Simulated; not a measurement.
# Na2O6MnTa, a composed functional: a self-consistent calculation at fixed positions

Program: an electronic-structure code (development build), plane waves with its own PAW datasets. The cell is a known structure type with other elements put in, then strained and with its atoms displaced. It was generated, and needn't be a real material.

## Input

Lengths are in Å, energies in eV and positions fractional. Keys for the starting density, mixing and convergence are left out.

```yaml
crystal:
  lattice:
    - [-0.140745, 3.869634, 3.844782]
    - [3.784045, -0.173349, 3.877385]
    - [3.717721, 3.835914, -0.107025]
  atoms:
    - { symbol: Na, position: [0.250592, 0.254075, 0.238421] }
    - { symbol: Na, position: [0.741055, 0.753603, 0.760313] }
    - { symbol: O, position: [0.751459, 0.254925, 0.246135] }
    - { symbol: O, position: [0.247231, 0.763798, 0.242946] }
    - { symbol: O, position: [0.237176, 0.76667, 0.748136] }
    - { symbol: O, position: [0.734426, 0.245768, 0.764441] }
    - { symbol: O, position: [0.24749, 0.24693, 0.749686] }
    - { symbol: O, position: [0.746391, 0.761663, 0.244516] }
    - { symbol: Mn, position: [0.00712, 0.993286, 0.998572] }
    - { symbol: Ta, position: [0.499015, 0.507879, 0.503382] }
kpoints:
  mp_grid: { grid: [4, 4, 4], shift: [0.5, 0.0, 0.5] }
magnetization:
  spin_polarized: false
scf:
  occupations: { method: fermi_dirac }
  lower_state_search: "off"
hamiltonian:
  pseudopotentials: { kind: paw }
  xc: { exchange: slater, correlation: vwn5 }
basis:
  ecutwfc: 420
```

## Result

- Free energy: -19794.8625 eV per cell, -1979.4863 eV per atom (its zero depends on the PAW datasets)
- Energy extrapolated to zero smearing: -19794.7614 eV per cell
- Valence electrons: 82
- k-points at the start of the run: 32
- Spin: not polarised

Electrons near each atom are the smooth valence density's integral over a sphere (radii in Å: Na 1.40, O 0.95, Mn 1.40, Ta 1.40). The spheres may overlap, only waves up to 11 Å⁻¹ are summed, and the values aren't ionic charges.

| Atom | Electrons |
|---|---|
| Na 1 | 8.24 |
| Na 2 | 8.24 |
| O 3 | 5.65 |
| O 4 | 5.62 |
| O 5 | 5.70 |
| O 6 | 5.63 |
| O 7 | 5.62 |
| O 8 | 5.65 |
| Mn 9 | 15.63 |
| Ta 10 | 12.05 |

Long-wave Fourier components of the smooth valence density, as its integral over the cell times exp(-iG·r), in electrons:

| h k l | d, Å | Re | Im |
|---|---|---|---|
| 0 1 0 | 4.594 | 4.63 | 0.86 |
| 1 0 0 | 4.548 | 2.70 | -0.59 |
| 0 0 1 | 4.491 | 5.19 | 0.28 |
| 1 1 1 | 4.330 | 2.62 | 0.63 |
| 1 0 1 | 3.933 | 15.4 | -0.42 |
| 1 1 0 | 3.912 | 15.3 | -0.39 |
| 0 1 1 | 3.817 | 15.1 | 0.19 |
| 0 1 -1 | 2.825 | 20.1 | -0.48 |
| 1 -1 0 | 2.816 | 20.1 | -1.13 |
| 1 0 -1 | 2.761 | 19.7 | 0.43 |
| 2 1 1 | 2.725 | 19.7 | -0.90 |
| 1 2 1 | 2.704 | 19.5 | 0.19 |
| 1 1 2 | 2.668 | 19.3 | 0.14 |
| 1 -1 1 | 2.420 | 4.80 | -0.80 |

This state isn't known to be the ground state.
